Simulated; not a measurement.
# Rh3SmB, PBE +U: a self-consistent calculation at fixed positions

Program: an electronic-structure code (development build), plane waves with its own PAW datasets. The cell is strained, with displaced atoms. It was generated, and needn't be a real material.

## Input

Lengths are in Å, energies in eV and positions fractional. Keys for the starting density, mixing and convergence are left out.

```yaml
crystal:
  lattice:
    - [4.194787, 0.000399, -0.002153]
    - [0.000399, 4.195236, 0.000478]
    - [-0.002153, 0.000478, 4.191991]
  atoms:
    - { symbol: Rh, position: [0.00514, 0.502194, 0.507696] }
    - { symbol: Rh, position: [0.509572, 0.003421, 0.495981] }
    - { symbol: Rh, position: [0.500633, 0.511851, 0.000719] }
    - { symbol: Sm, position: [0.031306, 0.995975, 0.999056] }
    - { symbol: B, position: [0.507896, 0.494374, 0.493181] }
kpoints:
  mp_grid: { grid: [4, 4, 4], shift: [0.5, 0.5, 0.0] }
magnetization:
  spin_polarized: true
scf:
  occupations: { method: fermi_dirac }
hamiltonian:
  pseudopotentials: { kind: paw }
  xc: pbe
  hubbard:
    projectors: all-electron-ortho-atomic
    sites:
      - { species: Rh, l: d, u_eff: 3.43 }
      - { species: Sm, l: f, u_eff: 5.28 }
basis:
  ecutwfc: 420
```

## Result

- Free energy: -27604.1580 eV per cell, -5520.8316 eV per atom (its zero depends on the PAW datasets)
- Energy extrapolated to zero smearing: -27604.1256 eV per cell
- Valence electrons: 70
- k-points at the start of the run: 32
- Spin: collinear
- Total spin moment of the cell: about -4.3 μB

Electrons near each atom are the smooth valence density's integral over a sphere (radii in Å: Rh 1.40, Sm 1.40, B 1.15). The spheres may overlap, only waves up to 11 Å⁻¹ are summed, and the values aren't ionic charges. The spin moments are the program's own, from other spheres that don't overlap.

| Atom | Electrons | Spin moment, μB |
|---|---|---|
| Rh 1 | 16.55 | 0.30 |
| Rh 2 | 16.56 | 0.29 |
| Rh 3 | 16.57 | 0.30 |
| Sm 4 | 13.71 | -5.06 |
| B 5 | 3.35 | -0.05 |

Long-wave Fourier components of the smooth valence density, as its integral over the cell times exp(-iG·r), in electrons:

| h k l | d, Å | Re | Im |
|---|---|---|---|
| 0 1 0 | 4.195 | -4.06 | 1.10 |
| 1 0 0 | 4.195 | -4.28 | -1.68 |
| 0 0 1 | 4.192 | -4.05 | 0.23 |
| 1 0 -1 | 2.967 | -1.14 | -2.93 |
| 1 1 0 | 2.967 | -1.04 | -0.93 |
| 1 -1 0 | 2.966 | -1.19 | -0.63 |
| 0 1 1 | 2.966 | -0.92 | 0.53 |
| 0 1 -1 | 2.965 | -0.90 | 1.77 |
| 1 0 1 | 2.964 | -1.05 | -1.03 |
| 1 -1 -1 | 2.422 | 31.6 | -1.02 |
| 1 1 -1 | 2.422 | 31.7 | -2.67 |
| 1 1 1 | 2.421 | 31.7 | -3.16 |
| 1 -1 1 | 2.420 | 31.6 | -1.51 |
| 0 2 0 | 2.098 | 27.4 | -1.25 |

This state isn't known to be the ground state. An open f shell has many self-consistent states, and a run often ends in a higher one.
